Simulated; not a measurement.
# MnZn7F16, r2SCAN +U: a self-consistent calculation at fixed positions

Program: an electronic-structure code (development build), plane waves with its own PAW datasets. The cell is a crystal's, with a point defect. It was generated, and needn't be a real material.

## Input

Lengths are in Å, energies in eV and positions fractional. Keys for the starting density, mixing and convergence are left out.

```yaml
crystal:
  lattice:
    - [4.72008174, 4.72008174, 0.0]
    - [-4.72008174, 4.72008174, 0.0]
    - [0.0, 0.0, 6.23050789]
  atoms:
    - { symbol: Mn, position: [0.0, 0.0, 0.0], spin: 4.0 }
    - { symbol: Zn, position: [0.0, 0.0, 0.5] }
    - { symbol: Zn, position: [0.5, 0.5, 0.0] }
    - { symbol: Zn, position: [0.5, 0.5, 0.5] }
    - { symbol: Zn, position: [0.5, 0.0, 0.25] }
    - { symbol: Zn, position: [0.5, 0.0, 0.75] }
    - { symbol: Zn, position: [0.0, 0.5, 0.25] }
    - { symbol: Zn, position: [0.0, 0.5, 0.75] }
    - { symbol: F, position: [0.318258147, 0.0, 0.0] }
    - { symbol: F, position: [0.304, 0.0, 0.5] }
    - { symbol: F, position: [0.804, 0.5, 0.0] }
    - { symbol: F, position: [0.804, 0.5, 0.5] }
    - { symbol: F, position: [0.681741853, 0.0, 0.0] }
    - { symbol: F, position: [0.696, 0.0, 0.5] }
    - { symbol: F, position: [0.196, 0.5, 0.0] }
    - { symbol: F, position: [0.196, 0.5, 0.5] }
    - { symbol: F, position: [0.5, 0.696, 0.25] }
    - { symbol: F, position: [0.5, 0.696, 0.75] }
    - { symbol: F, position: [0.0, 0.205170453, 0.261697006] }
    - { symbol: F, position: [0.0, 0.205170453, 0.738302994] }
    - { symbol: F, position: [0.5, 0.304, 0.25] }
    - { symbol: F, position: [0.5, 0.304, 0.75] }
    - { symbol: F, position: [0.0, 0.794829547, 0.261697006] }
    - { symbol: F, position: [0.0, 0.794829547, 0.738302994] }
kpoints:
  mp_grid: { grid: [3, 3, 3], shift: [0.0, 0.0, 0.0] }
magnetization:
  spin_polarized: true
scf:
  occupations: { method: fermi_dirac }
hamiltonian:
  pseudopotentials: { kind: paw }
  xc: r2scan
  hubbard:
    projectors: all-electron-ortho-atomic
    sites: [{ species: Mn, l: d, u_eff: 2.35 }]
basis:
  ecutwfc: 500
total_charge: 1
```

## Result

- Free energy: -40159.9949 eV per cell, -1673.3331 eV per atom (its zero depends on the PAW datasets)
- Energy extrapolated to zero smearing: -40159.8939 eV per cell
- Valence electrons: 210
- k-points at the start of the run: 8
- Spin: collinear

Electrons near each atom are the smooth valence density's integral over a sphere (radii in Å: Mn 1.40, Zn 1.40, F 0.96). The spheres may overlap, only waves up to 11 Å⁻¹ are summed, and the values aren't ionic charges. The spin moments are the program's own, from other spheres that don't overlap.

| Atom | Electrons | Spin moment, μB |
|---|---|---|
| Mn 1 | 13.90 | 4.04 |
| Zn 2 | 11.60 | -0.01 |
| Zn 3 | 11.52 | -0.01 |
| Zn 4 | 11.52 | -0.02 |
| Zn 5 | 11.65 | -0.02 |
| Zn 6 | 11.65 | -0.02 |
| Zn 7 | 11.66 | -0.02 |
| Zn 8 | 11.66 | -0.02 |
| F 9 | 6.76 | -0.04 |
| F 10 | 6.76 | -0.01 |
| F 11 | 6.76 | -0.01 |
| F 12 | 6.76 | -0.02 |
| F 13 | 6.76 | -0.04 |
| F 14 | 6.76 | -0.01 |
| F 15 | 6.76 | -0.01 |
| F 16 | 6.76 | -0.02 |
| F 17 | 6.76 | -0.01 |
| F 18 | 6.76 | -0.01 |
| F 19 | 6.76 | 0.00 |
| F 20 | 6.76 | 0.00 |
| F 21 | 6.76 | -0.01 |
| F 22 | 6.76 | -0.01 |
| F 23 | 6.76 | 0.00 |
| F 24 | 6.76 | 0.00 |

Eigenvalues of the Hubbard occupation matrices (spin up; spin down):

- Mn 1 3d: 0.75 0.96 1.00 1.00 1.00; 0.02 0.03 0.03 0.08 0.09

Long-wave Fourier components of the smooth valence density, as its integral over the cell times exp(-iG·r), in electrons:

| h k l | d, Å | Re | Im |
|---|---|---|---|
| 0 1 0 | 6.675 | 1.02 | 0.00 |
| 1 0 0 | 6.675 | 1.43 | 0.00 |
| 0 0 1 | 6.231 | 0.49 | 0.00 |
| 1 1 0 | 4.720 | -0.13 | 0.00 |
| 1 -1 0 | 4.720 | -0.13 | 0.00 |
| 0 1 1 | 4.555 | 1.70 | 0.00 |
| 0 1 -1 | 4.555 | 1.70 | 0.00 |
| 1 0 1 | 4.555 | -0.61 | 0.00 |
| 1 0 -1 | 4.555 | -0.61 | 0.00 |
| 1 1 1 | 3.762 | 0.63 | 0.00 |
| 1 1 -1 | 3.762 | 0.63 | 0.00 |
| 1 -1 1 | 3.762 | 0.63 | 0.00 |
| 1 -1 -1 | 3.762 | 0.63 | 0.00 |
| 0 2 0 | 3.338 | 80.6 | 0.00 |

This state isn't known to be the ground state.
